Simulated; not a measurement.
# Pu2Na6O8, PBE +U: a self-consistent calculation at fixed positions

Program: an electronic-structure code (development build), plane waves with its own PAW datasets. The cell matches entry 7036441 of the Crystallography Open Database, at 1.038 times its volume per atom.

## Input

Lengths are in Å, energies in eV and positions fractional. Keys for the starting density, mixing and convergence are left out.

```yaml
crystal:
  lattice:
    - [0.0, 4.87675742, 3.36673772]
    - [6.73356655, 0.0, 3.36673772]
    - [6.73356655, 4.87675742, 0.0]
  atoms:
    - { symbol: Pu, position: [0.8685, 0.1315, 0.1315], spin: 5.0 }
    - { symbol: Pu, position: [0.1315, 0.8685, 0.8685], spin: 5.0 }
    - { symbol: Na, position: [0.386, 0.614, 0.614] }
    - { symbol: Na, position: [0.614, 0.386, 0.386] }
    - { symbol: Na, position: [0.5, 0.0, 0.0] }
    - { symbol: Na, position: [0.0, 0.5, 0.5] }
    - { symbol: Na, position: [0.25, 0.25, 0.25] }
    - { symbol: Na, position: [0.75, 0.75, 0.75] }
    - { symbol: O, position: [0.75, 0.75, 0.25] }
    - { symbol: O, position: [0.25, 0.25, 0.75] }
    - { symbol: O, position: [0.0, 0.5, 0.0] }
    - { symbol: O, position: [0.5, 0.0, 0.5] }
    - { symbol: O, position: [0.0843, 0.9157, 0.3869] }
    - { symbol: O, position: [0.9157, 0.0843, 0.6131] }
    - { symbol: O, position: [0.6131, 0.3869, 0.9157] }
    - { symbol: O, position: [0.3869, 0.6131, 0.0843] }
kpoints:
  mp_grid: { grid: [4, 4, 4], shift: [0.0, 0.5, 0.5] }
magnetization:
  spin_polarized: true
scf:
  occupations: { method: gaussian, width: 0.1184 }
  lower_state_search: "off"
hamiltonian:
  pseudopotentials: { kind: paw }
  xc: pbe
  hubbard:
    projectors: all-electron-ortho-atomic
    sites: [{ species: Pu, l: f, u_eff: 6.91 }]
basis:
  ecutwfc: 420
```

## Result

- Free energy: -43605.0631 eV per cell, -2725.3164 eV per atom (its zero depends on the PAW datasets)
- Energy extrapolated to zero smearing: -43605.0453 eV per cell
- Valence electrons: 134
- k-points at the start of the run: 15
- Spin: collinear
- Total spin moment of the cell: about 6.0 μB

Electrons near each atom are the smooth valence density's integral over a sphere (radii in Å: Pu 1.40, Na 1.40, O 0.95). The spheres may overlap, only waves up to 11 Å⁻¹ are summed, and the values aren't ionic charges. The spin moments are the program's own, from other spheres that don't overlap.

| Atom | Electrons | Spin moment, μB |
|---|---|---|
| Pu 1 | 13.10 | 3.80 |
| Pu 2 | 13.10 | 3.80 |
| Na 3 | 8.45 | 0.00 |
| Na 4 | 8.45 | 0.00 |
| Na 5 | 8.33 | 0.00 |
| Na 6 | 8.33 | 0.00 |
| Na 7 | 8.85 | 0.00 |
| Na 8 | 8.85 | 0.00 |
| O 9 | 5.62 | -0.10 |
| O 10 | 5.62 | -0.10 |
| O 11 | 5.64 | -0.18 |
| O 12 | 5.64 | -0.18 |
| O 13 | 5.53 | -0.48 |
| O 14 | 5.53 | -0.48 |
| O 15 | 5.53 | -0.48 |
| O 16 | 5.53 | -0.48 |

Long-wave Fourier components of the smooth valence density, as the integral over the cell of the density times exp(-iG·r), in electrons:

| h k l | d, Å | Re | Im |
|---|---|---|---|
| 0 1 1 | 6.734 | -7.55 | 0.00 |
| 0 0 1 | 5.124 | 5.12 | 0.00 |
| 0 1 0 | 5.124 | 5.12 | 0.00 |
| 1 0 0 | 5.124 | 5.12 | 0.00 |
| 1 1 1 | 5.124 | 5.12 | 0.00 |
| 1 0 1 | 4.877 | 7.66 | 0.00 |
| 1 1 2 | 3.950 | 7.31 | 0.00 |
| 1 -1 0 | 3.950 | 7.31 | 0.00 |
| 0 1 2 | 3.488 | -7.64 | 0.00 |
| 1 -1 -1 | 3.488 | -7.64 | 0.00 |
| 0 2 1 | 3.488 | -7.64 | 0.00 |
| 1 2 2 | 3.488 | -7.64 | 0.00 |
| 0 2 2 | 3.367 | 2.08 | 0.00 |
| 1 1 0 | 3.367 | 2.40 | 0.00 |

This state isn't known to be the ground state. An open f shell has many self-consistent states, and a run often ends in a higher one.
